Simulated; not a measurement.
# CoS4Mo2, PBE: a self-consistent calculation at fixed positions

Program: an electronic-structure code (development build), plane waves with its own PAW datasets. The cell is strained, with displaced atoms. It was generated, and needn't be a real material.

## Input

Lengths are in Å, energies in eV and positions fractional. Keys for the starting density, mixing and convergence are left out.

```yaml
crystal:
  lattice:
    - [-0.011356, 3.295103, 0.156243]
    - [3.82987, -1.414231, 5.107932]
    - [2.966205, -0.256002, -5.197114]
  atoms:
    - { symbol: Co, position: [0.954705, 0.018758, 0.020633] }
    - { symbol: S, position: [0.415534, 0.722805, 0.027503] }
    - { symbol: S, position: [0.672667, 0.267898, 0.964939] }
    - { symbol: S, position: [0.186666, 0.212278, 0.381647] }
    - { symbol: S, position: [0.876925, 0.764401, 0.566023] }
    - { symbol: Mo, position: [0.229201, 0.528465, 0.328179] }
    - { symbol: Mo, position: [0.729617, 0.494497, 0.650601] }
kpoints:
  mp_grid: { grid: [6, 3, 4], shift: [0.0, 0.5, 0.0] }
magnetization:
  spin_polarized: false
scf:
  occupations: { method: fermi_dirac }
  lower_state_search: "off"
hamiltonian:
  pseudopotentials: { kind: paw }
  xc: pbe
total_charge: 1
basis:
  ecutwfc: 420
```

## Result

- Free energy: -18659.5009 eV per cell, -2665.6430 eV per atom (its zero depends on the PAW datasets)
- Energy extrapolated to zero smearing: -18659.4291 eV per cell
- Valence electrons: 68
- k-points at the start of the run: 38
- Spin: not polarised

Electrons near each atom are the smooth valence density's integral over a sphere (radii in Å: Co 1.39, S 1.32, Mo 1.40). The spheres may overlap, only waves up to 11 Å⁻¹ are summed, and the values aren't ionic charges.

| Atom | Electrons |
|---|---|
| Co 1 | 16.92 |
| S 2 | 5.22 |
| S 3 | 5.31 |
| S 4 | 5.80 |
| S 5 | 6.03 |
| Mo 6 | 13.09 |
| Mo 7 | 13.12 |

Long-wave Fourier components of the smooth valence density, as its integral over the cell times exp(-iG·r), in electrons:

| h k l | d, Å | Re | Im |
|---|---|---|---|
| 0 1 0 | 5.888 | -7.62 | -0.09 |
| 0 0 1 | 5.464 | 4.46 | -3.86 |
| 0 1 -1 | 5.175 | 25.4 | -1.54 |
| 0 1 1 | 3.384 | 19.8 | -4.32 |
| 1 0 0 | 3.197 | 11.8 | 4.12 |
| 0 2 -1 | 3.180 | 7.70 | -0.44 |
| 1 -1 0 | 3.130 | 11.7 | 4.44 |
| 1 0 -1 | 2.989 | 21.7 | 6.74 |
| 0 1 -2 | 2.977 | 13.4 | 1.35 |
| 0 2 0 | 2.944 | 17.2 | -6.12 |
| 1 -1 1 | 2.774 | 19.5 | 7.48 |
| 0 0 2 | 2.732 | 11.3 | -3.17 |
| 1 1 -1 | 2.669 | 6.70 | 1.38 |
| 1 -1 -1 | 2.661 | -7.05 | 7.29 |

This state isn't known to be the ground state.
